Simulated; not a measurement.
# KZnN3O6, PBE: a self-consistent calculation at fixed positions

Program: an electronic-structure code (development build), plane waves with its own PAW datasets. The cell is a known structure type with other elements put in, then strained and with its atoms displaced. It was generated, and needn't be a real material.

## Input

Lengths are in Å, energies in eV and positions fractional. Keys for the starting density, mixing and convergence are left out.

```yaml
crystal:
  lattice:
    - [5.385453, 0.03402, -0.011608]
    - [0.03402, 5.327481, 0.005814]
    - [-0.011608, 0.005814, 5.27829]
  atoms:
    - { symbol: K, position: [0.004837, 0.003613, 0.988364] }
    - { symbol: Zn, position: [0.49923, 0.506068, 0.498632] }
    - { symbol: "N", position: [0.995867, 0.50219, 0.499654] }
    - { symbol: "N", position: [0.499952, 0.001381, 0.496864] }
    - { symbol: "N", position: [0.497224, 0.508224, 0.99858] }
    - { symbol: O, position: [0.996687, 0.239782, 0.506649] }
    - { symbol: O, position: [0.00374, 0.766664, 0.491354] }
    - { symbol: O, position: [0.503562, 0.010263, 0.250642] }
    - { symbol: O, position: [0.497958, 0.996827, 0.762848] }
    - { symbol: O, position: [0.237929, 0.51293, 0.010747] }
    - { symbol: O, position: [0.768057, 0.497267, 0.999282] }
kpoints:
  mp_grid: { grid: [4, 4, 4], shift: [0.5, 0.5, 0.0] }
magnetization:
  spin_polarized: false
scf:
  occupations: { method: fermi_dirac }
  lower_state_search: "off"
hamiltonian:
  pseudopotentials: { kind: paw }
  xc: pbe
basis:
  ecutwfc: 420
```

## Result

- Free energy: -9390.6859 eV per cell, -853.6987 eV per atom (its zero depends on the PAW datasets)
- Energy extrapolated to zero smearing: -9390.4432 eV per cell
- Valence electrons: 72
- k-points at the start of the run: 32
- Spin: not polarised

Electrons near each atom are the smooth valence density's integral over a sphere (radii in Å: K 1.40, Zn 1.40, N 1.02, O 0.95). The spheres may overlap, only waves up to 11 Å⁻¹ are summed, and the values aren't ionic charges.

| Atom | Electrons |
|---|---|
| K 1 | 7.82 |
| Zn 2 | 10.80 |
| N 3 | 5.05 |
| N 4 | 5.31 |
| N 5 | 4.97 |
| O 6 | 5.56 |
| O 7 | 5.54 |
| O 8 | 5.72 |
| O 9 | 5.54 |
| O 10 | 5.57 |
| O 11 | 5.48 |

Long-wave Fourier components of the smooth valence density, as its integral over the cell times exp(-iG·r), in electrons:

| h k l | d, Å | Re | Im |
|---|---|---|---|
| 1 0 0 | 5.385 | -6.43 | -0.19 |
| 0 1 0 | 5.327 | -6.67 | 0.58 |
| 0 0 1 | 5.278 | -7.03 | 0.00 |
| 1 1 0 | 3.812 | 2.67 | -0.57 |
| 1 0 -1 | 3.778 | 2.67 | -0.71 |
| 1 -1 0 | 3.763 | 1.24 | 0.23 |
| 1 0 1 | 3.761 | 2.32 | 0.15 |
| 0 1 1 | 3.754 | 1.62 | 0.73 |
| 0 1 -1 | 3.745 | 1.43 | -0.71 |
| 1 1 -1 | 3.092 | 3.14 | -0.44 |
| 1 1 1 | 3.088 | 5.69 | 0.35 |
| 1 -1 -1 | 3.071 | 4.21 | -0.51 |
| 1 -1 1 | 3.058 | 3.54 | 0.40 |
| 2 0 0 | 2.692 | 28.7 | 0.26 |

This state isn't known to be the ground state.
